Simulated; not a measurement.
# Cd4Ge3SnEr2, r2SCAN: a self-consistent calculation at fixed positions

Program: an electronic-structure code (development build), plane waves with its own PAW datasets. The cell is a crystal's, with a point defect. It was generated, and needn't be a real material.

## Input

Lengths are in Å, energies in eV and positions fractional. Keys for the starting density, mixing and convergence are left out.

```yaml
crystal:
  lattice:
    - [-2.202424, 2.192002, 5.85773]
    - [4.420201, 0.001865, 0.005091]
    - [0.00373, 8.817401, -0.017236]
  atoms:
    - { symbol: Cd, position: [0.518117, 0.187648, 0.655375] }
    - { symbol: Cd, position: [0.537642, 0.309003, 0.110305] }
    - { symbol: Cd, position: [0.466351, 0.66797, 0.902952] }
    - { symbol: Cd, position: [0.463262, 0.700639, 0.382425] }
    - { symbol: Ge, position: [0.760607, 0.402464, 0.305826] }
    - { symbol: Ge, position: [0.737671, 0.384807, 0.812339] }
    - { symbol: Ge, position: [0.26627, 0.596133, 0.177108] }
    - { symbol: Sn, position: [0.236333, 0.627067, 0.682948] }
    - { symbol: Er, position: [0.944949, 0.017517, 0.981191] }
    - { symbol: Er, position: [0.990891, 0.87993, 0.493599] }
kpoints:
  mp_grid: { grid: [3, 4, 2], shift: [0.0, 0.0, 0.5] }
magnetization:
  spin_polarized: false
scf:
  occupations: { method: fermi_dirac }
  lower_state_search: standard
hamiltonian:
  pseudopotentials: { kind: paw }
  xc: r2scan
basis:
  ecutwfc: 500
```

## Result

- Free energy: -76212.5897 eV per cell, -7621.2590 eV per atom (its zero depends on the PAW datasets)
- Energy extrapolated to zero smearing: -76212.1936 eV per cell
- Valence electrons: 180
- k-points at the start of the run: 12
- Spin: not polarised

Electrons near each atom are the smooth valence density's integral over a sphere (radii in Å: Cd 1.40, Ge 1.40, Sn 1.40, Er 1.40). The spheres may overlap, only waves up to 11 Å⁻¹ are summed, and the values aren't ionic charges.

| Atom | Electrons |
|---|---|
| Cd 1 | 19.05 |
| Cd 2 | 19.07 |
| Cd 3 | 19.13 |
| Cd 4 | 18.98 |
| Ge 5 | 12.92 |
| Ge 6 | 13.35 |
| Ge 7 | 13.21 |
| Sn 8 | 12.54 |
| Er 9 | 19.90 |
| Er 10 | 19.92 |

Long-wave Fourier components of the smooth valence density, as its integral over the cell times exp(-iG·r), in electrons:

| h k l | d, Å | Re | Im |
|---|---|---|---|
| 0 0 1 | 8.264 | 6.40 | 2.94 |
| 1 0 0 | 5.864 | -32.7 | 6.69 |
| 1 0 1 | 5.839 | -8.20 | 7.10 |
| 1 0 -1 | 4.149 | -6.04 | 6.44 |
| 0 1 0 | 4.139 | -17.2 | 9.16 |
| 1 -1 0 | 4.133 | 1.54 | -3.51 |
| 0 0 2 | 4.132 | 7.27 | 4.47 |
| 1 0 2 | 4.122 | 7.90 | 7.35 |
| 0 1 1 | 3.898 | -1.80 | -5.58 |
| 1 -1 1 | 3.893 | 16.6 | 9.58 |
| 0 1 -1 | 3.531 | -12.4 | -27.3 |
| 1 -1 -1 | 3.527 | 5.86 | 21.1 |
| 2 0 1 | 3.128 | 2.64 | 9.41 |
| 0 1 2 | 3.123 | 7.84 | 12.1 |

This state isn't known to be the ground state.
